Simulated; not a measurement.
# BaVGeH, r2SCAN: a self-consistent calculation at fixed positions

Program: an electronic-structure code (development build), plane waves with its own PAW datasets. The cell is a known structure type with other elements put in, at an estimated volume. It was generated, and needn't be a real material.

## Input

Lengths are in Å, energies in eV and positions fractional. Keys for the starting density, mixing and convergence are left out.

```yaml
crystal:
  lattice:
    - [2.1832369, 3.78147464, 0.0]
    - [-2.1832369, 3.78147464, 0.0]
    - [0.0, 0.0, 5.24203083]
  atoms:
    - { symbol: Ba, position: [0.0, 0.0, 0.0] }
    - { symbol: V, position: [0.66667, 0.66666, 0.5395] }
    - { symbol: Ge, position: [0.33333, 0.33334, 0.4551] }
    - { symbol: H, position: [0.66667, 0.66666, 0.8703] }
kpoints:
  mp_grid: { grid: [5, 5, 4], shift: [0.0, 0.0, 0.5] }
magnetization:
  spin_polarized: false
scf:
  occupations: { method: cold, width: 0.0233 }
  lower_state_search: "off"
hamiltonian:
  pseudopotentials: { kind: paw }
  xc: r2scan
basis:
  ecutwfc: 500
```

## Result

- Free energy: -13200.7392 eV per cell, -3300.1848 eV per atom (its zero depends on the PAW datasets)
- Energy extrapolated to zero smearing: -13200.7394 eV per cell
- Valence electrons: 38
- k-points at the start of the run: 14
- Spin: not polarised

Electrons near each atom are the smooth valence density's integral over a sphere (radii in Å: Ba 1.40, V 1.40, Ge 1.40, H 0.66). The spheres may overlap, only waves up to 11 Å⁻¹ are summed, and the values aren't ionic charges.

| Atom | Electrons |
|---|---|
| Ba 1 | 7.37 |
| V 2 | 12.05 |
| Ge 3 | 13.08 |
| H 4 | 0.71 |

Long-wave Fourier components of the smooth valence density, as its integral over the cell times exp(-iG·r), in electrons:

| h k l | d, Å | Re | Im |
|---|---|---|---|
| 0 0 1 | 5.242 | -15.1 | -0.01 |
| 1 1 0 | 3.781 | -5.82 | 0.47 |
| 0 1 0 | 3.781 | -5.82 | -0.47 |
| 1 0 0 | 3.781 | -5.82 | -0.47 |
| 0 1 1 | 3.067 | 7.42 | 1.63 |
| 0 1 -1 | 3.067 | 16.8 | 1.59 |
| 1 0 1 | 3.067 | 7.42 | 1.63 |
| 1 0 -1 | 3.067 | 16.8 | 1.59 |
| 1 1 1 | 3.067 | 16.8 | -1.59 |
| 1 1 -1 | 3.067 | 7.42 | -1.63 |
| 0 0 2 | 2.621 | 16.5 | 2.00 |
| 1 2 0 | 2.183 | 16.0 | 0.00 |
| 2 1 0 | 2.183 | 16.0 | 0.00 |
| 1 -1 0 | 2.183 | 16.0 | 0.00 |

This state isn't known to be the ground state.
